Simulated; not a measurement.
# Au2Br6Cs2, LDA: a self-consistent calculation at fixed positions

Program: an electronic-structure code (development build), plane waves with its own PAW datasets. The cell is strained, with displaced atoms. It was generated, and needn't be a real material.

## Input

Lengths are in Å, energies in eV and positions fractional. Keys for the starting density, mixing and convergence are left out.

```yaml
crystal:
  lattice:
    - [-0.015742, 7.571303, 0.042771]
    - [7.755551, -0.015742, -0.041219]
    - [3.89994, 3.746614, -5.608559]
  atoms:
    - { symbol: Au, position: [0.980922, 0.978087, 0.025134] }
    - { symbol: Au, position: [0.493471, 0.494723, 0.002641] }
    - { symbol: Br, position: [0.206795, 0.237545, 0.983044] }
    - { symbol: Br, position: [0.209454, 0.787965, 0.000875] }
    - { symbol: Br, position: [0.740244, 0.775205, 0.029436] }
    - { symbol: Br, position: [0.779073, 0.228156, 0.985358] }
    - { symbol: Br, position: [0.716847, 0.702223, 0.570794] }
    - { symbol: Br, position: [0.260897, 0.262711, 0.427673] }
    - { symbol: Cs, position: [0.750203, 0.230183, 0.51016] }
    - { symbol: Cs, position: [0.264461, 0.75782, 0.488302] }
kpoints:
  mp_grid: { grid: [3, 3, 3], shift: [0.5, 0.5, 0.5] }
magnetization:
  spin_polarized: false
scf:
  occupations: { method: fermi_dirac, width: 0.0983 }
  lower_state_search: "off"
hamiltonian:
  pseudopotentials: { kind: paw }
  xc: lda
basis:
  ecutwfc: 420
```

## Result

- Free energy: -52911.1243 eV per cell, -5291.1124 eV per atom (its zero depends on the PAW datasets)
- Energy extrapolated to zero smearing: -52911.1239 eV per cell
- Valence electrons: 98
- k-points at the start of the run: 14
- Spin: not polarised

Electrons near each atom are the smooth valence density's integral over a sphere (radii in Å: Au 1.40, Br 1.40, Cs 1.40). The spheres may overlap, only waves up to 11 Å⁻¹ are summed, and the values aren't ionic charges.

| Atom | Electrons |
|---|---|
| Au 1 | 18.14 |
| Au 2 | 17.85 |
| Br 3 | 6.11 |
| Br 4 | 6.22 |
| Br 5 | 6.14 |
| Br 6 | 6.09 |
| Br 7 | 6.12 |
| Br 8 | 6.13 |
| Cs 9 | 6.66 |
| Cs 10 | 6.66 |

Long-wave Fourier components of the smooth valence density, as its integral over the cell times exp(-iG·r), in electrons:

| h k l | d, Å | Re | Im |
|---|---|---|---|
| 0 1 1 | 6.411 | 2.45 | -1.24 |
| 0 1 0 | 6.348 | 2.28 | 1.34 |
| 1 0 0 | 6.308 | 1.31 | 1.50 |
| 1 0 1 | 6.243 | 0.83 | -0.76 |
| 0 0 1 | 5.609 | 31.6 | -2.89 |
| 1 -1 0 | 5.428 | 31.4 | 1.78 |
| 1 1 1 | 5.407 | 31.0 | 3.97 |
| 1 -1 -1 | 3.931 | 29.7 | 3.49 |
| 1 1 0 | 3.894 | 28.8 | 1.97 |
| 1 1 2 | 3.892 | 31.1 | -1.29 |
| 0 2 1 | 3.878 | 29.6 | 6.20 |
| 1 -1 1 | 3.871 | 29.6 | -2.67 |
| 2 0 1 | 3.785 | 29.3 | -0.64 |
| 0 1 2 | 3.382 | 8.49 | -1.94 |

This state isn't known to be the ground state.
